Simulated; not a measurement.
# SnPt, a composed functional: a self-consistent calculation at fixed positions

Program: an electronic-structure code (development build), plane waves with its own PAW datasets. The system is an isolated atom, molecule or cluster in a periodic box.

## Input

Lengths are in Å, energies in eV and positions fractional. Keys for the starting density, mixing and convergence are left out.

```yaml
crystal:
  lattice:
    - [12.659673, 0.0, 0.0]
    - [0.0, 11.943323, 0.0]
    - [0.0, 0.0, 12.532522]
  atoms:
    - { symbol: Sn, position: [0.080738, 0.826843, 0.200247] }
    - { symbol: Pt, position: [0.195819, 0.055812, 0.294133] }
kpoints:
  mp_grid: { grid: [1, 1, 1], shift: [0.0, 0.0, 0.0] }
magnetization:
  spin_polarized: false
scf:
  occupations: { method: fermi_dirac }
  lower_state_search: "off"
hamiltonian:
  pseudopotentials: { kind: paw }
  xc: { exchange: b88, correlation: pbe }
basis:
  ecutwfc: 420
```

## Result

- Free energy: -18601.3607 eV per cell, -9300.6804 eV per atom (its zero depends on the PAW datasets)
- Energy extrapolated to zero smearing: -18601.2234 eV per cell
- Valence electrons: 32
- k-points at the start of the run: 1
- Spin: not polarised

Electrons near each atom are the smooth valence density's integral over a sphere (radii in Å: Sn 1.40, Pt 1.40). The spheres may overlap, only waves up to 11 Å⁻¹ are summed, and the values aren't ionic charges.

| Atom | Electrons |
|---|---|
| Sn 1 | 11.88 |
| Pt 2 | 16.53 |

Long-wave Fourier components of the smooth valence density, as its integral over the cell times exp(-iG·r), in electrons:

| h k l | d, Å | Re | Im |
|---|---|---|---|
| 1 0 0 | 12.660 | 17.5 | -23.1 |
| 0 0 1 | 12.533 | -0.77 | -29.6 |
| 0 1 0 | 11.943 | 22.7 | 5.60 |
| 1 0 1 | 8.906 | -19.6 | -13.6 |
| 1 0 -1 | 8.906 | 23.2 | 18.6 |
| 1 1 0 | 8.687 | 10.5 | -10.2 |
| 1 -1 0 | 8.687 | 10.5 | -25.8 |
| 0 1 1 | 8.646 | 2.48 | -16.1 |
| 0 1 -1 | 8.646 | -7.65 | 26.0 |
| 1 1 1 | 7.140 | -6.51 | -3.10 |
| 1 1 -1 | 7.140 | 12.7 | 16.2 |
| 1 -1 1 | 7.140 | -26.8 | -10.1 |
| 1 -1 -1 | 7.140 | 20.9 | 9.51 |
| 2 0 0 | 6.330 | -6.15 | -20.2 |

This state isn't known to be the ground state.
